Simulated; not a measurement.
# Au4CaGeLi2, PBE0: a self-consistent calculation at fixed positions

Program: an electronic-structure code (development build), plane waves with its own PAW datasets. The cell is a known structure type with other elements put in, at an estimated volume. It was generated, and needn't be a real material.

## Input

Lengths are in Å, energies in eV and positions fractional. Keys for the starting density, mixing and convergence are left out.

```yaml
crystal:
  lattice:
    - [-2.922254, 2.922254, 3.748739]
    - [2.922254, -2.922254, 3.748739]
    - [2.922254, 2.922254, -3.748739]
  atoms:
    - { symbol: Au, position: [0.348, 0.348, 0.398] }
    - { symbol: Au, position: [0.652, 0.05, 0.0] }
    - { symbol: Au, position: [0.95, 0.95, 0.602] }
    - { symbol: Au, position: [0.05, 0.652, 0.0] }
    - { symbol: Ca, position: [0.5, 0.5, 0.0] }
    - { symbol: Ge, position: [0.0, 0.0, 0.0] }
    - { symbol: Li, position: [0.75, 0.25, 0.5] }
    - { symbol: Li, position: [0.25, 0.75, 0.5] }
kpoints:
  mp_grid: { grid: [2, 2, 3], shift: [0, 0, 0] }
magnetization:
  spin_polarized: false
scf:
  occupations: { method: fermi_dirac, width: 0.0105 }
hamiltonian:
  pseudopotentials: { kind: paw }
  xc: pbe0
basis:
  ecutwfc: 420
```

## Result

The hybrid ran on the mesh above. Its free energy and density were then corrected to a 4×4×4 mesh, by adding the change that a PBE run showed between the two meshes.

- Free energy: -59111.1465 eV per cell, -7388.8933 eV per atom (its zero depends on the PAW datasets)
- Valence electrons: 106
- k-points at the start of the run: 6
- Spin: not polarised

Electrons near each atom are the smooth valence density's integral over a sphere (radii in Å: Au 1.40, Ca 1.40, Ge 1.40, Li 1.40). The spheres may overlap, only waves up to 11 Å⁻¹ are summed, and the values aren't ionic charges.

| Atom | Electrons |
|---|---|
| Au 1 | 18.44 |
| Au 2 | 18.44 |
| Au 3 | 18.44 |
| Au 4 | 18.44 |
| Ca 5 | 8.69 |
| Ge 6 | 16.76 |
| Li 7 | 4.06 |
| Li 8 | 4.06 |

Long-wave Fourier components of the smooth valence density, as its integral over the cell times exp(-iG·r), in electrons:

| h k l | d, Å | Re | Im |
|---|---|---|---|
| 0 1 0 | 4.609 | 15.6 | 0.00 |
| 0 1 -1 | 4.609 | 15.6 | 0.00 |
| 1 0 0 | 4.609 | 15.6 | 0.00 |
| 1 0 -1 | 4.609 | 15.6 | 0.00 |
| 0 0 1 | 4.133 | 19.5 | 0.00 |
| 1 -1 0 | 4.133 | 19.5 | 0.00 |
| 1 1 -1 | 3.749 | -3.21 | 0.00 |
| 1 -1 1 | 2.922 | -18.0 | 0.00 |
| 1 -1 -1 | 2.922 | -18.0 | 0.00 |
| 0 2 -1 | 2.777 | 16.8 | -37.5 |
| 1 1 0 | 2.777 | 16.8 | 37.5 |
| 1 1 -2 | 2.777 | 16.8 | 37.5 |
| 2 0 -1 | 2.777 | 16.8 | -37.5 |
| 1 0 1 | 2.468 | -1.85 | 17.5 |

This state isn't known to be the ground state.
